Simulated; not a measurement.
# OsF6K, BLYP: a self-consistent calculation at fixed positions

Program: an electronic-structure code (development build), plane waves with its own PAW datasets. The cell is a slab in vacuum. It was generated, and needn't be a real material.

## Input

Lengths are in Å, energies in eV and positions fractional. Keys for the starting density, mixing and convergence are left out.

```yaml
crystal:
  lattice:
    - [5.206547, 0.0, 0.0]
    - [-0.69962, 4.940072, 0.0]
    - [0.0, 0.0, 21.33968961]
  atoms:
    - { symbol: Os, position: [0.970853, 0.965076, 0.43182952] }
    - { symbol: F, position: [0.682839, 0.740795, 0.43712354] }
    - { symbol: F, position: [0.9675, 0.500199, 0.60168118] }
    - { symbol: F, position: [0.663714, 0.930119, 0.5894798] }
    - { symbol: F, position: [0.283058, 0.233926, 0.39831882] }
    - { symbol: F, position: [0.845009, 0.182925, 0.46953103] }
    - { symbol: F, position: [0.153102, 0.808769, 0.48664077] }
    - { symbol: K, position: [0.428149, 0.367301, 0.53860459] }
kpoints:
  mp_grid: { grid: [4, 4, 1], shift: [0.0, 0.5, 0.0] }
magnetization:
  spin_polarized: false
scf:
  occupations: { method: fermi_dirac, width: 0.0405 }
  lower_state_search: "off"
hamiltonian:
  pseudopotentials: { kind: paw }
  xc: blyp
efield:
  axis: 3
  dipole_correction: true
basis:
  ecutwfc: 420
```

## Result

- Free energy: -17807.8221 eV per cell, -2225.9778 eV per atom (its zero depends on the PAW datasets)
- Energy extrapolated to zero smearing: -17807.7411 eV per cell
- Valence electrons: 67
- k-points at the start of the run: 8
- Spin: not polarised

Electrons near each atom are the smooth valence density's integral over a sphere (radii in Å: Os 1.40, F 0.96, K 1.40). The spheres may overlap, only waves up to 11 Å⁻¹ are summed, and the values aren't ionic charges.

| Atom | Electrons |
|---|---|
| Os 1 | 16.83 |
| F 2 | 6.81 |
| F 3 | 6.43 |
| F 4 | 6.45 |
| F 5 | 6.62 |
| F 6 | 7.06 |
| F 7 | 6.78 |
| K 8 | 7.77 |

Long-wave Fourier components of the smooth valence density, as its integral over the cell times exp(-iG·r), in electrons:

| h k l | d, Å | Re | Im |
|---|---|---|---|
| 0 0 1 | 21.340 | -60.1 | -5.13 |
| 0 0 2 | 10.670 | 42.0 | 9.59 |
| 0 0 3 | 7.113 | -18.8 | -12.9 |
| 0 0 4 | 5.335 | -2.22 | 14.6 |
| 1 0 0 | 5.155 | 12.3 | 5.68 |
| 1 0 1 | 5.011 | -14.1 | -8.82 |
| 1 0 -1 | 5.011 | -7.81 | -1.47 |
| 0 1 0 | 4.940 | 12.0 | 0.52 |
| 0 1 1 | 4.813 | -12.4 | -8.57 |
| 0 1 -1 | 4.813 | -9.99 | 6.83 |
| 1 0 2 | 4.642 | 11.4 | 11.0 |
| 1 0 -2 | 4.642 | 3.25 | -3.88 |
| 0 1 2 | 4.483 | 9.80 | 14.9 |
| 0 1 -2 | 4.483 | 7.71 | -11.7 |

This state isn't known to be the ground state.
